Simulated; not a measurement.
# Ru2V2, PBE: a self-consistent calculation at fixed positions

Program: an electronic-structure code (development build), plane waves with its own PAW datasets. The cell matches entry 1527436 of the Crystallography Open Database, at 0.992 times its volume per atom.

## Input

Lengths are in Å, energies in eV and positions fractional. Keys for the starting density, mixing and convergence are left out.

```yaml
crystal:
  lattice:
    - [2.951647, 0.0, 0.0]
    - [0.0, 2.951647, 0.0]
    - [0.0, 0.0, 6.162562]
  atoms:
    - { symbol: Ru, position: [0.0, 0.0, 0.0] }
    - { symbol: Ru, position: [0.0, 0.0, 0.5] }
    - { symbol: V, position: [0.5, 0.5, 0.25] }
    - { symbol: V, position: [0.5, 0.5, 0.75] }
kpoints:
  mp_grid: { grid: [6, 6, 3], shift: [0.5, 0.5, 0.0] }
magnetization:
  spin_polarized: true
  magnetic_field: 154.89
scf:
  occupations: { method: gaussian, width: 0.0507 }
hamiltonian:
  pseudopotentials: { kind: paw }
  xc: pbe
basis:
  ecutwfc: 420
```

## Result

- Free energy: -17583.0727 eV per cell, -4395.7682 eV per atom (its zero depends on the PAW datasets)
- Energy extrapolated to zero smearing: -17583.0688 eV per cell
- Valence electrons: 58
- k-points at the start of the run: 12
- Spin: collinear
- Total spin moment of the cell: about 1.5 μB

Electrons near each atom are the smooth valence density's integral over a sphere (radii in Å: Ru 1.40, V 1.40). The spheres may overlap, only waves up to 11 Å⁻¹ are summed, and the values aren't ionic charges. The spin moments are the program's own, from other spheres that don't overlap.

| Atom | Electrons | Spin moment, μB |
|---|---|---|
| Ru 1 | 15.41 | 0.01 |
| Ru 2 | 15.41 | 0.01 |
| V 3 | 12.58 | 0.65 |
| V 4 | 12.58 | 0.65 |

Long-wave Fourier components of the smooth valence density, as its integral over the cell times exp(-iG·r), in electrons:

| h k l | d, Å | Re | Im |
|---|---|---|---|
| 0 0 2 | 3.081 | 2.79 | 0.00 |
| 0 1 0 | 2.952 | 2.53 | 0.00 |
| 1 0 0 | 2.952 | 2.53 | 0.00 |
| 0 1 2 | 2.131 | 24.8 | 0.00 |
| 0 1 -2 | 2.131 | 24.8 | 0.00 |
| 1 0 2 | 2.131 | 24.8 | 0.00 |
| 1 0 -2 | 2.131 | 24.8 | 0.00 |
| 1 1 0 | 2.087 | 24.1 | 0.00 |
| 1 -1 0 | 2.087 | 24.1 | 0.00 |
| 1 1 2 | 1.728 | -0.67 | 0.00 |
| 1 1 -2 | 1.728 | -0.67 | 0.00 |
| 1 -1 2 | 1.728 | -0.67 | 0.00 |
| 1 -1 -2 | 1.728 | -0.67 | 0.00 |
| 0 0 4 | 1.541 | 14.4 | 0.00 |

This state isn't known to be the ground state.
